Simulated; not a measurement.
# Ba2CuWO6, a composed functional: a self-consistent calculation at fixed positions

Program: an electronic-structure code (development build), plane waves with its own PAW datasets. The cell is strained, with displaced atoms. It was generated, and needn't be a real material.

## Input

Lengths are in Å, energies in eV and positions fractional. Keys for the starting density, mixing and convergence are left out.

```yaml
crystal:
  lattice:
    - [-0.084193, 5.513208, -0.022763]
    - [5.580003, -0.084193, -0.095708]
    - [2.82218, 2.732173, -4.443164]
  atoms:
    - { symbol: Ba, position: [0.755648, 0.257631, 0.480625] }
    - { symbol: Ba, position: [0.258456, 0.730528, 0.497909] }
    - { symbol: Cu, position: [0.001318, 0.989633, 0.987702] }
    - { symbol: W, position: [0.4788, 0.475432, 0.023206] }
    - { symbol: O, position: [0.223862, 0.260135, 0.009979] }
    - { symbol: O, position: [0.275248, 0.786096, 0.983592] }
    - { symbol: O, position: [0.736347, 0.710322, 0.025953] }
    - { symbol: O, position: [0.755552, 0.25775, 0.976184] }
    - { symbol: O, position: [0.276605, 0.281986, 0.425774] }
    - { symbol: O, position: [0.696891, 0.719909, 0.564034] }
kpoints:
  mp_grid: { grid: [4, 4, 4], shift: [0.0, 0.5, 0.5] }
magnetization:
  spin_polarized: false
scf:
  occupations: { method: gaussian, width: 0.0824 }
  lower_state_search: "off"
hamiltonian:
  pseudopotentials: { kind: paw }
  xc: { exchange: { rpw86: 0.89, b88: 0.11 }, correlation: pbe }
total_charge: -2
basis:
  ecutwfc: 420
```

## Result

- Free energy: -32525.7502 eV per cell, -3252.5750 eV per atom (its zero depends on the PAW datasets)
- Energy extrapolated to zero smearing: -32525.7344 eV per cell
- Valence electrons: 91
- k-points at the start of the run: 32
- Spin: not polarised

Electrons near each atom are the smooth valence density's integral over a sphere (radii in Å: Ba 1.40, Cu 1.40, W 1.40, O 0.95). The spheres may overlap, only waves up to 11 Å⁻¹ are summed, and the values aren't ionic charges.

| Atom | Electrons |
|---|---|
| Ba 1 | 7.54 |
| Ba 2 | 7.53 |
| Cu 3 | 19.20 |
| W 4 | 13.92 |
| O 5 | 5.84 |
| O 6 | 5.76 |
| O 7 | 5.83 |
| O 8 | 5.77 |
| O 9 | 5.92 |
| O 10 | 5.76 |

Long-wave Fourier components of the smooth valence density, as its integral over the cell times exp(-iG·r), in electrons:

| h k l | d, Å | Re | Im |
|---|---|---|---|
| 0 1 1 | 4.779 | 4.22 | 2.25 |
| 1 0 1 | 4.684 | 5.37 | 0.98 |
| 1 0 0 | 4.647 | 3.63 | -1.50 |
| 0 1 0 | 4.633 | 2.81 | -0.68 |
| 0 0 1 | 4.382 | 26.4 | -1.08 |
| 1 -1 0 | 3.981 | 25.2 | 0.30 |
| 1 1 1 | 3.861 | 25.0 | 1.78 |
| 1 -1 -1 | 2.973 | 20.0 | -0.68 |
| 1 1 2 | 2.941 | 19.5 | 2.96 |
| 1 -1 1 | 2.920 | 19.3 | -4.42 |
| 1 1 0 | 2.855 | 19.0 | -1.85 |
| 0 2 1 | 2.788 | 18.2 | 5.68 |
| 2 0 1 | 2.756 | 17.8 | 2.65 |
| 0 1 2 | 2.625 | 13.1 | 4.39 |

This state isn't known to be the ground state.
